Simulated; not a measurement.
# Ho2Si4CoRh, a composed functional: a self-consistent calculation at fixed positions

Program: an electronic-structure code (development build), plane waves with its own PAW datasets. The cell is a crystal's, with a point defect. It was generated, and needn't be a real material.

## Input

Lengths are in Å, energies in eV and positions fractional. Keys for the starting density, mixing and convergence are left out.

```yaml
crystal:
  lattice:
    - [3.910694, 0.05071, 0.070348]
    - [1.851838, -8.356229, -0.093101]
    - [-0.069668, -0.062236, -3.914009]
  atoms:
    - { symbol: Ho, position: [0.083127, 0.787174, 0.764006] }
    - { symbol: Ho, position: [0.912217, 0.207149, 0.263489] }
    - { symbol: Si, position: [0.264339, 0.49254, 0.243033] }
    - { symbol: Si, position: [0.751896, 0.519905, 0.739338] }
    - { symbol: Si, position: [0.466187, 0.077248, 0.747911] }
    - { symbol: Si, position: [0.538154, 0.905762, 0.249523] }
    - { symbol: Co, position: [0.682263, 0.652741, 0.25876] }
    - { symbol: Rh, position: [0.314186, 0.364264, 0.716763] }
kpoints:
  mp_grid: { grid: [5, 2, 5], shift: [0.0, 0.5, 0.0] }
magnetization:
  spin_polarized: false
scf:
  occupations: { method: fermi_dirac, width: 0.01 }
  lower_state_search: standard
hamiltonian:
  pseudopotentials: { kind: paw }
  xc: { exchange: r2scan, correlation: pbe }
basis:
  ecutwfc: 500
```

## Result

- Free energy: -36759.1060 eV per cell, -4594.8883 eV per atom (its zero depends on the PAW datasets)
- Energy extrapolated to zero smearing: -36759.0953 eV per cell
- Valence electrons: 92
- k-points at the start of the run: 25
- Spin: not polarised

Electrons near each atom are the smooth valence density's integral over a sphere (radii in Å: Ho 1.40, Si 1.40, Co 1.39, Rh 1.40). The spheres may overlap, only waves up to 11 Å⁻¹ are summed, and the values aren't ionic charges.

| Atom | Electrons |
|---|---|
| Ho 1 | 18.98 |
| Ho 2 | 18.96 |
| Si 3 | 4.16 |
| Si 4 | 4.02 |
| Si 5 | 3.64 |
| Si 6 | 3.78 |
| Co 7 | 17.47 |
| Rh 8 | 17.02 |

Long-wave Fourier components of the smooth valence density, as its integral over the cell times exp(-iG·r), in electrons:

| h k l | d, Å | Re | Im |
|---|---|---|---|
| 0 1 0 | 8.377 | -11.0 | 2.13 |
| 0 2 0 | 4.188 | -29.2 | -1.60 |
| 0 0 1 | 3.911 | -3.51 | -1.59 |
| 1 0 0 | 3.827 | 12.3 | 1.59 |
| 1 1 0 | 3.785 | 5.72 | -0.11 |
| 0 1 1 | 3.586 | -5.22 | 3.43 |
| 0 1 -1 | 3.503 | 9.35 | 4.15 |
| 1 -1 0 | 3.239 | 14.3 | 1.28 |
| 1 2 0 | 3.166 | 8.41 | -2.92 |
| 0 2 1 | 2.903 | -32.0 | 2.25 |
| 0 2 -1 | 2.816 | 32.2 | -2.96 |
| 1 0 -1 | 2.794 | -30.7 | -1.35 |
| 0 3 0 | 2.792 | 0.96 | -3.22 |
| 1 1 -1 | 2.758 | 37.1 | -0.81 |

This state isn't known to be the ground state.
